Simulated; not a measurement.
# Cs2Nd2Cu2Se6, PBE: a self-consistent calculation at fixed positions

Program: an electronic-structure code (development build), plane waves with its own PAW datasets. The cell is a known structure type with other elements put in, then strained and with its atoms displaced. It was generated, and needn't be a real material.

## Input

Lengths are in Å, energies in eV and positions fractional. Keys for the starting density, mixing and convergence are left out.

```yaml
crystal:
  lattice:
    - [4.141981, 0.007862, -0.000816]
    - [2.056016, -7.946431, -0.009143]
    - [0.002112, -0.011862, -10.719112]
  atoms:
    - { symbol: Cs, position: [0.724969, 0.568315, 0.743205] }
    - { symbol: Cs, position: [0.280365, 0.455834, 0.261503] }
    - { symbol: Nd, position: [0.026182, 0.96408, 0.994169] }
    - { symbol: Nd, position: [0.051207, 0.978503, 0.490712] }
    - { symbol: Cu, position: [0.498145, 0.096341, 0.7502] }
    - { symbol: Cu, position: [0.5813, 0.890634, 0.260648] }
    - { symbol: Se, position: [0.376872, 0.265149, 0.933926] }
    - { symbol: Se, position: [0.677412, 0.726245, 0.432985] }
    - { symbol: Se, position: [0.708527, 0.751974, 0.048717] }
    - { symbol: Se, position: [0.36882, 0.260716, 0.567493] }
    - { symbol: Se, position: [0.963824, 0.890793, 0.713863] }
    - { symbol: Se, position: [0.892847, 0.131552, 0.252964] }
kpoints:
  mp_grid: { grid: [5, 3, 2], shift: [0.0, 0.0, 0.5] }
magnetization:
  spin_polarized: false
scf:
  occupations: { method: fermi_dirac }
  lower_state_search: "off"
hamiltonian:
  pseudopotentials: { kind: paw }
  xc: pbe
basis:
  ecutwfc: 420
```

## Result

- Free energy: -72077.7795 eV per cell, -6006.4816 eV per atom (its zero depends on the PAW datasets)
- Energy extrapolated to zero smearing: -72077.2528 eV per cell
- Valence electrons: 180
- k-points at the start of the run: 15
- Spin: not polarised

Electrons near each atom are the smooth valence density's integral over a sphere (radii in Å: Cs 1.40, Nd 1.40, Cu 1.40, Se 1.40). The spheres may overlap, only waves up to 11 Å⁻¹ are summed, and the values aren't ionic charges.

| Atom | Electrons |
|---|---|
| Cs 1 | 6.74 |
| Cs 2 | 6.72 |
| Nd 3 | 11.55 |
| Nd 4 | 11.57 |
| Cu 5 | 18.65 |
| Cu 6 | 18.49 |
| Se 7 | 14.92 |
| Se 8 | 15.11 |
| Se 9 | 15.18 |
| Se 10 | 14.96 |
| Se 11 | 15.26 |
| Se 12 | 15.00 |

Long-wave Fourier components of the smooth valence density, as its integral over the cell times exp(-iG·r), in electrons:

| h k l | d, Å | Re | Im |
|---|---|---|---|
| 0 0 1 | 10.719 | -5.24 | 1.00 |
| 0 1 0 | 7.950 | 56.4 | 4.91 |
| 0 1 1 | 6.392 | 17.8 | 1.02 |
| 0 1 -1 | 6.379 | -20.4 | -2.89 |
| 0 0 2 | 5.359 | -12.5 | 1.33 |
| 0 1 2 | 4.449 | -18.6 | 2.93 |
| 0 1 -2 | 4.439 | -19.5 | 8.54 |
| 1 0 0 | 4.012 | -19.2 | 20.0 |
| 1 1 0 | 4.005 | -32.9 | 22.3 |
| 0 2 0 | 3.975 | -16.6 | 6.30 |
| 1 0 -1 | 3.758 | -19.7 | 5.61 |
| 1 0 1 | 3.757 | 19.5 | -2.00 |
| 1 1 1 | 3.752 | -28.3 | 1.90 |
| 1 1 -1 | 3.750 | 23.8 | 6.33 |

This state isn't known to be the ground state.
